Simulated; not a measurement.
# Eu2Os3B5, PBE: a self-consistent calculation at fixed positions

Program: an electronic-structure code (development build), plane waves with its own PAW datasets. The cell matches entry 1511542 of the Crystallography Open Database, at 0.994 times its volume per atom.

## Input

Lengths are in Å, energies in eV and positions fractional. Keys for the starting density, mixing and convergence are left out.

```yaml
crystal:
  lattice:
    - [6.6171733, 2.03156203, 0.0]
    - [6.6171733, -2.03156203, 0.0]
    - [5.97155476, 0.0, -5.30179302]
  atoms:
    - { symbol: Eu, position: [0.0527, 0.6183, 0.5611] }
    - { symbol: Eu, position: [0.3817, 0.9473, 0.4389] }
    - { symbol: Os, position: [0.868, 0.4004, 0.1359] }
    - { symbol: Os, position: [0.5996, 0.132, 0.8641] }
    - { symbol: B, position: [0.474, 0.47, 0.935] }
    - { symbol: B, position: [0.53, 0.526, 0.065] }
    - { symbol: Os, position: [0.0, 0.0, 0.0] }
    - { symbol: B, position: [0.733, 0.267, 0.5] }
    - { symbol: B, position: [0.358, 0.932, 0.023] }
    - { symbol: B, position: [0.068, 0.642, 0.977] }
kpoints:
  mp_grid: { grid: [5, 5, 4], shift: [0.5, 0.5, 0.5] }
magnetization:
  spin_polarized: true
scf:
  occupations: { method: fermi_dirac }
hamiltonian:
  pseudopotentials: { kind: paw }
  xc: pbe
basis:
  ecutwfc: 420
```

## Result

- Free energy: -52470.2811 eV per cell, -5247.0281 eV per atom (its zero depends on the PAW datasets)
- Energy extrapolated to zero smearing: -52470.1561 eV per cell
- Valence electrons: 97
- k-points at the start of the run: 30
- Spin: collinear
- Total spin moment of the cell: about 13.5 μB

Electrons near each atom are the smooth valence density's integral over a sphere (radii in Å: Eu 1.40, Os 1.40, B 1.15). The spheres may overlap, only waves up to 11 Å⁻¹ are summed, and the values aren't ionic charges. The spin moments are the program's own, from other spheres that don't overlap.

| Atom | Electrons | Spin moment, μB |
|---|---|---|
| Eu 1 | 14.84 | 6.53 |
| Eu 2 | 14.84 | 6.53 |
| Os 3 | 15.39 | -0.02 |
| Os 4 | 15.39 | -0.02 |
| B 5 | 3.44 | 0.00 |
| B 6 | 3.44 | 0.00 |
| Os 7 | 15.20 | -0.06 |
| B 8 | 3.26 | 0.00 |
| B 9 | 3.26 | 0.00 |
| B 10 | 3.26 | 0.00 |

Long-wave Fourier components of the smooth valence density, as its integral over the cell times exp(-iG·r), in electrons:

| h k l | d, Å | Re | Im |
|---|---|---|---|
| 1 1 1 | 6.569 | -6.76 | 0.00 |
| 0 0 1 | 5.302 | 11.6 | 0.00 |
| 1 1 0 | 4.393 | 2.53 | 0.00 |
| 1 1 2 | 3.901 | -2.65 | 0.00 |
| 0 1 0 | 3.688 | 8.61 | -2.74 |
| 1 0 0 | 3.688 | 8.61 | 2.74 |
| 0 1 1 | 3.604 | 5.03 | -11.3 |
| 1 0 1 | 3.604 | 5.03 | 11.3 |
| 2 2 2 | 3.284 | -3.81 | 0.00 |
| 2 2 1 | 2.957 | 14.0 | 0.00 |
| 1 2 1 | 2.931 | 12.1 | 32.9 |
| 2 1 1 | 2.931 | 12.1 | -32.9 |
| 1 2 2 | 2.808 | 5.42 | -8.42 |
| 2 1 2 | 2.808 | 5.42 | 8.42 |

This state isn't known to be the ground state.
